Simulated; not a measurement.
# K2Au8Sn4, a composed functional: a self-consistent calculation at fixed positions

Program: an electronic-structure code (development build), plane waves with its own PAW datasets. The cell is strained, with displaced atoms. It was generated, and needn't be a real material.

## Input

Lengths are in Å, energies in eV and positions fractional. Keys for the starting density, mixing and convergence are left out.

```yaml
crystal:
  lattice:
    - [-4.342935, 4.428229, 4.155401]
    - [4.410038, -4.415872, 4.214626]
    - [4.405785, 4.478722, -4.142033]
  atoms:
    - { symbol: K, position: [0.492628, 0.00762, 0.517081] }
    - { symbol: K, position: [0.993426, 0.50863, 0.493612] }
    - { symbol: Au, position: [0.269127, 0.246893, 0.313292] }
    - { symbol: Au, position: [0.768785, 0.069227, 0.005445] }
    - { symbol: Au, position: [0.930121, 0.918388, 0.695701] }
    - { symbol: Au, position: [0.061659, 0.766289, 0.995078] }
    - { symbol: Au, position: [0.733359, 0.448325, 0.002264] }
    - { symbol: Au, position: [0.253562, 0.234782, 0.683034] }
    - { symbol: Au, position: [0.441461, 0.740394, 0.995884] }
    - { symbol: Au, position: [0.547791, 0.55643, 0.291641] }
    - { symbol: Sn, position: [0.601489, 0.582555, 0.707628] }
    - { symbol: Sn, position: [0.408956, 0.107008, 0.011496] }
    - { symbol: Sn, position: [0.924354, 0.893655, 0.311334] }
    - { symbol: Sn, position: [0.103603, 0.374097, 0.010963] }
kpoints:
  mp_grid: { grid: [3, 3, 3], shift: [0.0, 0.0, 0.5] }
magnetization:
  spin_polarized: false
scf:
  occupations: { method: fermi_dirac }
  lower_state_search: "off"
hamiltonian:
  pseudopotentials: { kind: paw }
  xc: { exchange: r2scan, correlation: pbe }
basis:
  ecutwfc: 500
```

## Result

- Free energy: -132534.0732 eV per cell, -9466.7195 eV per atom (its zero depends on the PAW datasets)
- Energy extrapolated to zero smearing: -132533.9695 eV per cell
- Valence electrons: 226
- k-points at the start of the run: 14
- Spin: not polarised

Electrons near each atom are the smooth valence density's integral over a sphere (radii in Å: K 1.40, Au 1.40, Sn 1.40). The spheres may overlap, only waves up to 11 Å⁻¹ are summed, and the values aren't ionic charges.

| Atom | Electrons |
|---|---|
| K 1 | 7.87 |
| K 2 | 7.86 |
| Au 3 | 17.99 |
| Au 4 | 17.90 |
| Au 5 | 17.90 |
| Au 6 | 17.88 |
| Au 7 | 17.92 |
| Au 8 | 17.93 |
| Au 9 | 17.84 |
| Au 10 | 17.95 |
| Sn 11 | 12.24 |
| Sn 12 | 12.22 |
| Sn 13 | 12.22 |
| Sn 14 | 12.20 |

Long-wave Fourier components of the smooth valence density, as its integral over the cell times exp(-iG·r), in electrons:

| h k l | d, Å | Re | Im |
|---|---|---|---|
| 0 0 1 | 6.310 | 45.4 | -1.13 |
| 1 -1 0 | 6.221 | 51.6 | -9.82 |
| 0 1 0 | 6.119 | 0.80 | -0.93 |
| 1 0 0 | 6.107 | -2.64 | -1.51 |
| 0 1 -1 | 6.090 | 2.12 | -2.38 |
| 1 0 -1 | 6.021 | 1.57 | 1.83 |
| 1 -1 1 | 4.453 | -34.9 | 3.92 |
| 1 -1 -1 | 4.407 | -37.3 | 4.12 |
| 1 1 -1 | 4.185 | 22.3 | -2.55 |
| 1 0 1 | 3.621 | -4.30 | 20.4 |
| 0 1 1 | 3.611 | -4.02 | 18.5 |
| 0 1 -2 | 3.593 | 7.22 | 13.2 |
| 1 -2 1 | 3.580 | -9.18 | 16.6 |
| 1 -2 0 | 3.574 | -3.65 | 13.9 |

This state isn't known to be the ground state.
